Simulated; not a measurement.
# Se6Ti2, LDA: a self-consistent calculation at fixed positions

Program: an electronic-structure code (development build), plane waves with its own PAW datasets. The cell is a known structure type with other elements put in, then strained and with its atoms displaced. It was generated, and needn't be a real material.

## Input

Lengths are in Å, energies in eV and positions fractional. Keys for the starting density, mixing and convergence are left out.

```yaml
crystal:
  lattice:
    - [6.263356, 0.013259, -0.057289]
    - [-3.120195, 5.294497, 0.096839]
    - [-3.18247, 1.835488, 6.006488]
  atoms:
    - { symbol: Se, position: [0.725293, 0.898497, 0.232589] }
    - { symbol: Se, position: [0.037573, 0.58169, 0.232395] }
    - { symbol: Se, position: [0.465344, 0.283293, 0.24097] }
    - { symbol: Se, position: [0.251845, 0.038126, 0.730052] }
    - { symbol: Se, position: [0.90101, 0.472412, 0.727747] }
    - { symbol: Se, position: [0.548362, 0.725664, 0.786848] }
    - { symbol: Ti, position: [0.302482, 0.620106, 0.02334] }
    - { symbol: Ti, position: [0.65627, 0.288071, 0.007474] }
kpoints:
  mp_grid: { grid: [4, 4, 3], shift: [0.5, 0.0, 0.0] }
magnetization:
  spin_polarized: false
scf:
  occupations: { method: gaussian, width: 0.0775 }
  lower_state_search: "off"
hamiltonian:
  pseudopotentials: { kind: paw }
  xc: lda
basis:
  ecutwfc: 420
```

## Result

- Free energy: -37203.6261 eV per cell, -4650.4533 eV per atom (its zero depends on the PAW datasets)
- Energy extrapolated to zero smearing: -37203.6209 eV per cell
- Valence electrons: 120
- k-points at the start of the run: 24
- Spin: not polarised

Electrons near each atom are the smooth valence density's integral over a sphere (radii in Å: Se 1.40, Ti 1.40). The spheres may overlap, only waves up to 11 Å⁻¹ are summed, and the values aren't ionic charges.

| Atom | Electrons |
|---|---|
| Se 1 | 15.01 |
| Se 2 | 14.87 |
| Se 3 | 15.06 |
| Se 4 | 14.86 |
| Se 5 | 14.88 |
| Se 6 | 14.84 |
| Ti 7 | 11.30 |
| Ti 8 | 11.21 |

Long-wave Fourier components of the smooth valence density, as its integral over the cell times exp(-iG·r), in electrons:

| h k l | d, Å | Re | Im |
|---|---|---|---|
| 0 0 1 | 5.953 | 23.9 | -2.46 |
| 1 -1 -1 | 5.194 | -12.4 | 8.46 |
| 1 0 0 | 5.167 | -12.9 | 4.67 |
| 0 1 0 | 5.046 | -15.4 | 6.59 |
| 1 0 -1 | 4.628 | -20.0 | 0.35 |
| 0 1 1 | 4.609 | -15.0 | 4.48 |
| 1 -1 0 | 4.551 | -14.3 | -9.07 |
| 1 -1 -2 | 3.486 | 2.37 | 4.56 |
| 1 0 1 | 3.437 | -3.51 | 2.24 |
| 0 1 -1 | 3.372 | -3.15 | -0.48 |
| 2 -1 -1 | 3.131 | -19.6 | -3.15 |
| 1 1 0 | 3.083 | -14.6 | 2.86 |
| 1 -2 -1 | 3.071 | -15.8 | -1.70 |
| 0 1 2 | 2.998 | -6.13 | -6.73 |

This state isn't known to be the ground state.
